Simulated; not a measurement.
# K2SrF6V, PBE: a self-consistent calculation at fixed positions

Program: an electronic-structure code (development build), plane waves with its own PAW datasets. The cell is a known structure type with other elements put in, then strained and with its atoms displaced. It was generated, and needn't be a real material.

## Input

Lengths are in Å, energies in eV and positions fractional. Keys for the starting density, mixing and convergence are left out.

```yaml
crystal:
  lattice:
    - [-0.12629, 4.397937, 4.517805]
    - [4.29577, -0.00758, 4.399095]
    - [4.366709, 4.350167, -0.07852]
  atoms:
    - { symbol: K, position: [0.25539, 0.243302, 0.28032] }
    - { symbol: K, position: [0.742189, 0.745949, 0.752642] }
    - { symbol: Sr, position: [0.493569, 0.505691, 0.515108] }
    - { symbol: F, position: [0.756909, 0.237081, 0.216706] }
    - { symbol: F, position: [0.260848, 0.760436, 0.244397] }
    - { symbol: F, position: [0.224906, 0.745415, 0.773603] }
    - { symbol: F, position: [0.749076, 0.250896, 0.763232] }
    - { symbol: F, position: [0.231594, 0.219031, 0.761709] }
    - { symbol: F, position: [0.766368, 0.766579, 0.211335] }
    - { symbol: V, position: [0.993344, 0.009278, 0.996911] }
kpoints:
  mp_grid: { grid: [4, 4, 4], shift: [0.5, 0.5, 0.5] }
magnetization:
  spin_polarized: false
scf:
  occupations: { method: fermi_dirac }
  lower_state_search: "off"
hamiltonian:
  pseudopotentials: { kind: paw }
  xc: pbe
basis:
  ecutwfc: 420
```

## Result

- Free energy: -14393.4584 eV per cell, -1439.3458 eV per atom (its zero depends on the PAW datasets)
- Energy extrapolated to zero smearing: -14393.2517 eV per cell
- Valence electrons: 83
- k-points at the start of the run: 32
- Spin: not polarised

Electrons near each atom are the smooth valence density's integral over a sphere (radii in Å: K 1.40, Sr 1.40, F 0.96, V 1.40). The spheres may overlap, only waves up to 11 Å⁻¹ are summed, and the values aren't ionic charges.

| Atom | Electrons |
|---|---|
| K 1 | 7.80 |
| K 2 | 7.79 |
| Sr 3 | 8.30 |
| F 4 | 6.72 |
| F 5 | 6.71 |
| F 6 | 6.72 |
| F 7 | 6.73 |
| F 8 | 6.71 |
| F 9 | 6.70 |
| V 10 | 12.27 |

Long-wave Fourier components of the smooth valence density, as its integral over the cell times exp(-iG·r), in electrons:

| h k l | d, Å | Re | Im |
|---|---|---|---|
| 1 0 0 | 5.218 | 5.21 | 0.24 |
| 0 0 1 | 5.143 | 7.55 | 1.21 |
| 0 1 0 | 5.037 | 6.30 | -0.23 |
| 1 1 1 | 5.024 | 7.76 | 0.95 |
| 1 1 0 | 4.494 | 16.9 | -0.75 |
| 0 1 1 | 4.391 | 16.7 | -0.51 |
| 1 0 1 | 4.378 | 16.5 | 4.50 |
| 1 0 -1 | 3.213 | 13.7 | 2.56 |
| 2 1 1 | 3.149 | 12.8 | 1.63 |
| 0 1 -1 | 3.122 | 12.9 | 1.90 |
| 1 -1 0 | 3.119 | 12.6 | 0.44 |
| 1 1 2 | 3.081 | 12.4 | -0.49 |
| 1 2 1 | 3.074 | 13.0 | -6.96 |
| 2 1 0 | 2.741 | 1.25 | 0.23 |

This state isn't known to be the ground state.
